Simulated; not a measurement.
# Br5STeK2, a composed functional: a self-consistent calculation at fixed positions

Program: an electronic-structure code (development build), plane waves with its own PAW datasets. The cell is a crystal's, with a point defect. It was generated, and needn't be a real material.

## Input

Lengths are in Å, energies in eV and positions fractional. Keys for the starting density, mixing and convergence are left out.

```yaml
crystal:
  lattice:
    - [0.078366, 5.374497, 5.281585]
    - [5.481799, -0.004868, 5.364818]
    - [5.433293, 5.409225, 0.043638]
  atoms:
    - { symbol: Br, position: [0.754472, 0.253699, 0.258048] }
    - { symbol: Br, position: [0.25295, 0.762047, 0.245749] }
    - { symbol: Br, position: [0.249849, 0.735326, 0.761846] }
    - { symbol: S, position: [0.768556, 0.242181, 0.753059] }
    - { symbol: Br, position: [0.282743, 0.280025, 0.726054] }
    - { symbol: Br, position: [0.741837, 0.750395, 0.250188] }
    - { symbol: Te, position: [9.0e-06, 0.006595, 0.993646] }
    - { symbol: K, position: [0.256333, 0.237951, 0.268676] }
    - { symbol: K, position: [0.757004, 0.764253, 0.719803] }
kpoints:
  mp_grid: { grid: [3, 3, 3], shift: [0.5, 0.0, 0.0] }
magnetization:
  spin_polarized: false
scf:
  occupations: { method: fermi_dirac }
  lower_state_search: "off"
hamiltonian:
  pseudopotentials: { kind: paw }
  xc: { exchange: r2scan, correlation: pbe }
basis:
  ecutwfc: 500
```

## Result

- Free energy: -24955.4115 eV per cell, -2772.8235 eV per atom (its zero depends on the PAW datasets)
- Energy extrapolated to zero smearing: -24955.3144 eV per cell
- Valence electrons: 75
- k-points at the start of the run: 14
- Spin: not polarised

Electrons near each atom are the smooth valence density's integral over a sphere (radii in Å: Br 1.40, S 1.32, Te 1.40, K 1.40). The spheres may overlap, only waves up to 11 Å⁻¹ are summed, and the values aren't ionic charges.

| Atom | Electrons |
|---|---|
| Br 1 | 6.05 |
| Br 2 | 6.08 |
| Br 3 | 6.06 |
| S 4 | 5.10 |
| Br 5 | 6.02 |
| Br 6 | 6.04 |
| Te 7 | 13.73 |
| K 8 | 7.78 |
| K 9 | 7.78 |

Long-wave Fourier components of the smooth valence density, as its integral over the cell times exp(-iG·r), in electrons:

| h k l | d, Å | Re | Im |
|---|---|---|---|
| 0 1 0 | 6.255 | 13.8 | 0.14 |
| 1 1 1 | 6.246 | 12.3 | -0.62 |
| 0 0 1 | 6.179 | 10.8 | -0.28 |
| 1 0 0 | 6.125 | 12.7 | -0.67 |
| 0 1 1 | 5.417 | 8.84 | -0.49 |
| 1 0 1 | 5.394 | 10.1 | 0.36 |
| 1 1 0 | 5.300 | 9.08 | 1.36 |
| 1 2 1 | 3.834 | 14.5 | 0.19 |
| 1 1 2 | 3.833 | 14.8 | 1.94 |
| 1 -1 0 | 3.812 | 15.1 | 0.96 |
| 0 1 -1 | 3.795 | 14.8 | 0.90 |
| 2 1 1 | 3.767 | 15.3 | 1.36 |
| 1 0 -1 | 3.744 | 14.2 | -1.08 |
| 1 2 2 | 3.283 | 7.81 | -0.35 |

This state isn't known to be the ground state.
